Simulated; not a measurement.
# Dy4Ti4As2, r2SCAN: a self-consistent calculation at fixed positions

Program: an electronic-structure code (development build), plane waves with its own PAW datasets. The cell is a known structure type with other elements put in, at an estimated volume. It was generated, and needn't be a real material.

## Input

Lengths are in Å, energies in eV and positions fractional. Keys for the starting density, mixing and convergence are left out.

```yaml
crystal:
  lattice:
    - [7.009834, 0.0, 0.0]
    - [0.0, 7.009834, 0.0]
    - [0.0, 0.0, 4.285397]
  atoms:
    - { symbol: Dy, position: [0.17662, 0.67662, 0.5] }
    - { symbol: Dy, position: [0.32338, 0.17662, 0.5] }
    - { symbol: Dy, position: [0.82338, 0.32338, 0.5] }
    - { symbol: Dy, position: [0.67662, 0.82338, 0.5] }
    - { symbol: Ti, position: [0.6275, 0.1275, 0.0] }
    - { symbol: Ti, position: [0.8725, 0.6275, 0.0] }
    - { symbol: Ti, position: [0.3725, 0.8725, 0.0] }
    - { symbol: Ti, position: [0.1275, 0.3725, 0.0] }
    - { symbol: As, position: [0.0, 0.0, 0.0] }
    - { symbol: As, position: [0.5, 0.5, 0.0] }
kpoints:
  mp_grid: { grid: [3, 3, 4], shift: [0.5, 0.5, 0.5] }
magnetization:
  spin_polarized: false
scf:
  occupations: { method: fermi_dirac }
  lower_state_search: standard
hamiltonian:
  pseudopotentials: { kind: paw }
  xc: r2scan
basis:
  ecutwfc: 500
```

## Result

- Free energy: -62202.9429 eV per cell, -6220.2943 eV per atom (its zero depends on the PAW datasets)
- Energy extrapolated to zero smearing: -62202.3717 eV per cell
- Valence electrons: 158
- k-points at the start of the run: 18 (the crystal's symmetry wasn't imposed)
- Spin: not polarised

Electrons near each atom are the smooth valence density's integral over a sphere (radii in Å: Dy 1.40, Ti 1.40, As 1.40). The spheres may overlap, only waves up to 11 Å⁻¹ are summed, and the values aren't ionic charges.

| Atom | Electrons |
|---|---|
| Dy 1 | 18.02 |
| Dy 2 | 18.02 |
| Dy 3 | 18.02 |
| Dy 4 | 18.02 |
| Ti 5 | 10.99 |
| Ti 6 | 11.00 |
| Ti 7 | 10.99 |
| Ti 8 | 11.00 |
| As 9 | 14.17 |
| As 10 | 14.17 |

Long-wave Fourier components of the smooth valence density, as its integral over the cell times exp(-iG·r), in electrons:

| h k l | d, Å | Re | Im |
|---|---|---|---|
| 1 1 0 | 4.957 | -6.75 | 0.00 |
| 1 -1 0 | 4.957 | -6.75 | 0.00 |
| 0 0 1 | 4.285 | -1.02 | -0.01 |
| 0 2 0 | 3.505 | -12.3 | 0.00 |
| 2 0 0 | 3.505 | -12.3 | 0.00 |
| 1 1 1 | 3.242 | 16.8 | -0.01 |
| 1 1 -1 | 3.242 | 16.8 | 0.01 |
| 1 -1 1 | 3.242 | 16.8 | -0.01 |
| 1 -1 -1 | 3.242 | 16.8 | 0.01 |
| 1 2 0 | 3.135 | -15.5 | 0.00 |
| 1 -2 0 | 3.135 | 15.5 | 0.00 |
| 2 1 0 | 3.135 | 15.5 | 0.00 |
| 2 -1 0 | 3.135 | -15.5 | 0.00 |
| 0 2 1 | 2.713 | 46.3 | 0.00 |

This state isn't known to be the ground state.
